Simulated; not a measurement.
# Ge8As8, PBE: a self-consistent calculation at fixed positions

Program: an electronic-structure code (development build), plane waves with its own PAW datasets. The cell is a known structure type with other elements put in, then strained and with its atoms displaced. It was generated, and needn't be a real material.

## Input

Lengths are in Å, energies in eV and positions fractional. Keys for the starting density, mixing and convergence are left out.

```yaml
crystal:
  lattice:
    - [5.811549, -0.000926, -0.004067]
    - [-0.001188, 7.454615, -0.01648]
    - [-0.005417, -0.017118, 7.736131]
  atoms:
    - { symbol: Ge, position: [0.146398, 0.088505, 0.116997] }
    - { symbol: Ge, position: [0.333291, 0.918555, 0.60381] }
    - { symbol: Ge, position: [0.651712, 0.431315, 0.897535] }
    - { symbol: Ge, position: [0.874864, 0.566617, 0.40211] }
    - { symbol: Ge, position: [0.881323, 0.949389, 0.86527] }
    - { symbol: Ge, position: [0.654791, 0.056295, 0.38246] }
    - { symbol: Ge, position: [0.352095, 0.581925, 0.093721] }
    - { symbol: Ge, position: [0.093771, 0.446409, 0.596643] }
    - { symbol: As, position: [0.529878, 0.619581, 0.635962] }
    - { symbol: As, position: [0.950128, 0.376897, 0.128028] }
    - { symbol: As, position: [0.058806, 0.890713, 0.36391] }
    - { symbol: As, position: [0.460045, 0.13515, 0.885089] }
    - { symbol: As, position: [0.469055, 0.394179, 0.396118] }
    - { symbol: As, position: [0.003364, 0.600739, 0.839171] }
    - { symbol: As, position: [0.948006, 0.128578, 0.608441] }
    - { symbol: As, position: [0.507718, 0.876623, 0.126035] }
kpoints:
  mp_grid: { grid: [3, 3, 3], shift: [0.0, 0.0, 0.5] }
magnetization:
  spin_polarized: false
scf:
  occupations: { method: fermi_dirac }
  lower_state_search: "off"
hamiltonian:
  pseudopotentials: { kind: paw }
  xc: pbe
basis:
  ecutwfc: 420
```

## Result

- Free energy: -73201.7581 eV per cell, -4575.1099 eV per atom (its zero depends on the PAW datasets)
- Energy extrapolated to zero smearing: -73201.6198 eV per cell
- Valence electrons: 232
- k-points at the start of the run: 14
- Spin: not polarised

Electrons near each atom are the smooth valence density's integral over a sphere (radii in Å: Ge 1.40, As 1.40). The spheres may overlap, only waves up to 11 Å⁻¹ are summed, and the values aren't ionic charges.

| Atom | Electrons |
|---|---|
| Ge 1 | 13.02 |
| Ge 2 | 12.88 |
| Ge 3 | 13.12 |
| Ge 4 | 13.14 |
| Ge 5 | 12.81 |
| Ge 6 | 12.87 |
| Ge 7 | 12.86 |
| Ge 8 | 13.37 |
| As 9 | 14.07 |
| As 10 | 14.09 |
| As 11 | 14.13 |
| As 12 | 13.97 |
| As 13 | 13.94 |
| As 14 | 14.17 |
| As 15 | 14.17 |
| As 16 | 14.10 |

Long-wave Fourier components of the smooth valence density, as its integral over the cell times exp(-iG·r), in electrons:

| h k l | d, Å | Re | Im |
|---|---|---|---|
| 0 0 1 | 7.736 | -4.66 | 2.02 |
| 0 1 0 | 7.455 | -3.14 | -1.50 |
| 1 0 0 | 5.811 | 6.55 | 0.67 |
| 0 1 -1 | 5.380 | 2.70 | 1.99 |
| 0 1 1 | 5.356 | -0.57 | -10.8 |
| 1 0 -1 | 4.650 | -1.90 | -4.38 |
| 1 0 1 | 4.643 | -13.1 | 1.41 |
| 1 -1 0 | 4.584 | -7.97 | -2.06 |
| 1 1 0 | 4.583 | 5.40 | -11.3 |
| 1 1 -1 | 3.949 | -4.70 | -3.17 |
| 1 -1 1 | 3.946 | -0.78 | -0.41 |
| 1 -1 -1 | 3.941 | -7.59 | -3.05 |
| 1 1 1 | 3.936 | -11.7 | -3.93 |
| 0 0 2 | 3.868 | 16.5 | -0.65 |

This state isn't known to be the ground state.
